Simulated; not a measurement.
# Pb6Tb2, PBE +U: a self-consistent calculation at fixed positions

Program: an electronic-structure code (development build), plane waves with its own PAW datasets. The cell is a known structure type with other elements put in, at an estimated volume. It was generated, and needn't be a real material.

## Input

Lengths are in Å, energies in eV and positions fractional. Keys for the starting density, mixing and convergence are left out.

```yaml
crystal:
  lattice:
    - [4.889141, 0.0, 4.889141]
    - [0.0, 4.889141, 0.0]
    - [4.889141, 0.0, -4.889141]
  atoms:
    - { symbol: Pb, position: [0.25, 0.5, 0.75] }
    - { symbol: Pb, position: [0.75, 0.5, 0.25] }
    - { symbol: Pb, position: [0.0, 0.0, 0.5] }
    - { symbol: Pb, position: [0.5, 0.0, 0.0] }
    - { symbol: Pb, position: [0.25, 0.5, 0.25] }
    - { symbol: Pb, position: [0.75, 0.5, 0.75] }
    - { symbol: Tb, position: [0.0, 0.0, 0.0], spin: 6.0 }
    - { symbol: Tb, position: [0.5, 0.0, 0.5], spin: -6.0 }
kpoints:
  mp_grid: { grid: [3, 4, 3], shift: [0.0, 0.0, 0.0] }
magnetization:
  spin_polarized: true
scf:
  occupations: { method: fermi_dirac, width: 0.0186 }
hamiltonian:
  pseudopotentials: { kind: paw }
  xc: pbe
  hubbard:
    projectors: all-electron-ortho-atomic
    sites: [{ species: Tb, l: f, u_eff: 6.42 }]
basis:
  ecutwfc: 420
```

## Result

- Free energy: -91327.6092 eV per cell, -11415.9511 eV per atom (its zero depends on the PAW datasets)
- Energy extrapolated to zero smearing: -91327.6079 eV per cell
- Valence electrons: 122
- k-points at the start of the run: 19 (the crystal's symmetry wasn't imposed)
- Spin: collinear
- Total spin moment of the cell: about 0.0 μB

Electrons near each atom are the smooth valence density's integral over a sphere (radii in Å: Pb 1.40, Tb 1.40). The spheres may overlap, only waves up to 11 Å⁻¹ are summed, and the values aren't ionic charges. The spin moments are the program's own, from other spheres that don't overlap.

| Atom | Electrons | Spin moment, μB |
|---|---|---|
| Pb 1 | 12.04 | 0.00 |
| Pb 2 | 12.04 | 0.00 |
| Pb 3 | 12.04 | 0.00 |
| Pb 4 | 12.04 | 0.00 |
| Pb 5 | 12.04 | 0.00 |
| Pb 6 | 12.04 | 0.00 |
| Tb 7 | 16.60 | 6.18 |
| Tb 8 | 16.60 | -6.18 |

Long-wave Fourier components of the smooth valence density, as its integral over the cell times exp(-iG·r), in electrons:

| h k l | d, Å | Re | Im |
|---|---|---|---|
| 0 1 0 | 4.889 | 8.70 | 0.00 |
| 1 0 1 | 4.889 | 8.75 | 0.00 |
| 1 0 -1 | 4.889 | 8.75 | 0.00 |
| 0 0 2 | 3.457 | 8.00 | 0.00 |
| 1 1 1 | 3.457 | 7.99 | 0.00 |
| 1 1 -1 | 3.457 | 7.99 | 0.00 |
| 1 -1 1 | 3.457 | 7.99 | 0.00 |
| 1 -1 -1 | 3.457 | 7.99 | 0.00 |
| 2 0 0 | 3.457 | 8.00 | 0.00 |
| 0 1 2 | 2.823 | 63.6 | 0.00 |
| 0 1 -2 | 2.823 | 63.6 | 0.00 |
| 2 1 0 | 2.823 | 63.6 | 0.00 |
| 2 -1 0 | 2.823 | 63.6 | 0.00 |
| 0 2 0 | 2.445 | 53.9 | 0.00 |

This state isn't known to be the ground state. An open f shell has many self-consistent states, and a run often ends in a higher one.
